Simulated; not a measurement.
# Sc2Ge2Te2, a composed functional: a self-consistent calculation at fixed positions

Program: an electronic-structure code (development build), plane waves with its own PAW datasets. The cell is a known structure type with other elements put in, at an estimated volume. It was generated, and needn't be a real material.

## Input

Lengths are in Å, energies in eV and positions fractional. Keys for the starting density, mixing and convergence are left out.

```yaml
crystal:
  lattice:
    - [2.332702, 4.040358, 0.0]
    - [-2.332702, 4.040358, 0.0]
    - [0.0, 0.0, 7.413404]
  atoms:
    - { symbol: Sc, position: [0.0, 0.0, 0.0012] }
    - { symbol: Sc, position: [0.0, 0.0, 0.5012] }
    - { symbol: Ge, position: [0.3333, 0.3334, 0.298] }
    - { symbol: Ge, position: [0.6666, 0.6667, 0.798] }
    - { symbol: Te, position: [0.3333, 0.3334, 0.7] }
    - { symbol: Te, position: [0.6666, 0.6667, 0.2] }
kpoints:
  mp_grid: { grid: [5, 5, 3], shift: [0.0, 0.0, 0.0] }
magnetization:
  spin_polarized: false
scf:
  occupations: { method: cold, width: 0.1184 }
  lower_state_search: "off"
hamiltonian:
  pseudopotentials: { kind: paw }
  xc:
    exchange: { pbe: { weight: 1.0, kappa: 0.857, mu: 0.1942 } }
    correlation: lyp
basis:
  ecutwfc: 420
```

## Result

- Free energy: -26734.6003 eV per cell, -4455.7667 eV per atom (its zero depends on the PAW datasets)
- Energy extrapolated to zero smearing: -26734.5984 eV per cell
- Valence electrons: 82
- k-points at the start of the run: 24
- Spin: not polarised

Electrons near each atom are the smooth valence density's integral over a sphere (radii in Å: Sc 1.40, Ge 1.40, Te 1.40). The spheres may overlap, only waves up to 11 Å⁻¹ are summed, and the values aren't ionic charges.

| Atom | Electrons |
|---|---|
| Sc 1 | 9.43 |
| Sc 2 | 9.43 |
| Ge 3 | 12.92 |
| Ge 4 | 12.92 |
| Te 5 | 14.16 |
| Te 6 | 14.16 |

Long-wave Fourier components of the smooth valence density, as its integral over the cell times exp(-iG·r), in electrons:

| h k l | d, Å | Re | Im |
|---|---|---|---|
| 0 1 0 | 4.040 | -7.25 | 0.01 |
| 1 0 0 | 4.040 | -7.25 | -0.01 |
| 1 1 0 | 4.040 | -7.24 | 0.00 |
| 0 0 2 | 3.707 | -20.8 | -0.98 |
| 0 1 1 | 3.548 | 0.15 | 11.2 |
| 0 1 -1 | 3.548 | -0.14 | 11.2 |
| 1 0 1 | 3.548 | 0.14 | 11.2 |
| 1 0 -1 | 3.548 | -0.15 | 11.2 |
| 1 1 1 | 3.548 | -0.14 | -11.2 |
| 1 1 -1 | 3.548 | 0.14 | -11.2 |
| 0 1 2 | 2.731 | 26.1 | -0.33 |
| 0 1 -2 | 2.731 | 26.1 | 0.32 |
| 1 0 2 | 2.731 | 26.1 | -0.32 |
| 1 0 -2 | 2.731 | 26.1 | 0.33 |

This state isn't known to be the ground state.
